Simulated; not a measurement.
# YCa2Ge2, PBE: a self-consistent calculation at fixed positions

Program: an electronic-structure code (development build), plane waves with its own PAW datasets. The cell is a known structure type with other elements put in, at an estimated volume. It was generated, and needn't be a real material.

## Input

Lengths are in Å, energies in eV and positions fractional. Keys for the starting density, mixing and convergence are left out.

```yaml
crystal:
  lattice:
    - [0.0, 4.626937, 0.0]
    - [4.626937, 0.0, 0.0]
    - [2.313469, 2.313469, -5.386412]
  atoms:
    - { symbol: "Y", position: [0.0, 0.0, 0.0] }
    - { symbol: Ca, position: [0.75, 0.25, 0.5] }
    - { symbol: Ca, position: [0.25, 0.75, 0.5] }
    - { symbol: Ge, position: [0.371, 0.371, 0.258] }
    - { symbol: Ge, position: [0.629, 0.629, 0.742] }
kpoints:
  mp_grid: { grid: [4, 4, 4], shift: [0.0, 0.0, 0.0] }
magnetization:
  spin_polarized: false
scf:
  occupations: { method: fermi_dirac }
  lower_state_search: "off"
hamiltonian:
  pseudopotentials: { kind: paw }
  xc: pbe
basis:
  ecutwfc: 420
```

## Result

- Free energy: -16072.1483 eV per cell, -3214.4297 eV per atom (its zero depends on the PAW datasets)
- Energy extrapolated to zero smearing: -16072.0939 eV per cell
- Valence electrons: 59
- k-points at the start of the run: 13
- Spin: not polarised

Electrons near each atom are the smooth valence density's integral over a sphere (radii in Å: Y 1.40, Ca 1.40, Ge 1.40). The spheres may overlap, only waves up to 11 Å⁻¹ are summed, and the values aren't ionic charges.

| Atom | Electrons |
|---|---|
| Y 1 | 8.72 |
| Ca 2 | 8.89 |
| Ca 3 | 8.89 |
| Ge 4 | 13.07 |
| Ge 5 | 13.07 |

Long-wave Fourier components of the smooth valence density, as its integral over the cell times exp(-iG·r), in electrons:

| h k l | d, Å | Re | Im |
|---|---|---|---|
| 0 0 1 | 5.386 | -9.10 | 0.00 |
| 0 1 0 | 4.251 | -8.64 | 0.00 |
| 0 1 1 | 4.251 | -8.64 | 0.00 |
| 1 0 0 | 4.251 | -8.64 | 0.00 |
| 1 0 1 | 4.251 | -8.64 | 0.00 |
| 1 1 1 | 3.272 | 14.0 | 0.00 |
| 1 -1 0 | 3.272 | 14.0 | 0.00 |
| 0 1 2 | 2.837 | 19.1 | 0.00 |
| 0 1 -1 | 2.837 | 19.1 | 0.00 |
| 1 0 2 | 2.837 | 19.1 | 0.00 |
| 1 0 -1 | 2.837 | 19.1 | 0.00 |
| 1 1 0 | 2.796 | 14.4 | 0.00 |
| 1 1 2 | 2.796 | 14.4 | 0.00 |
| 1 -1 1 | 2.796 | 14.4 | 0.00 |

This state isn't known to be the ground state.
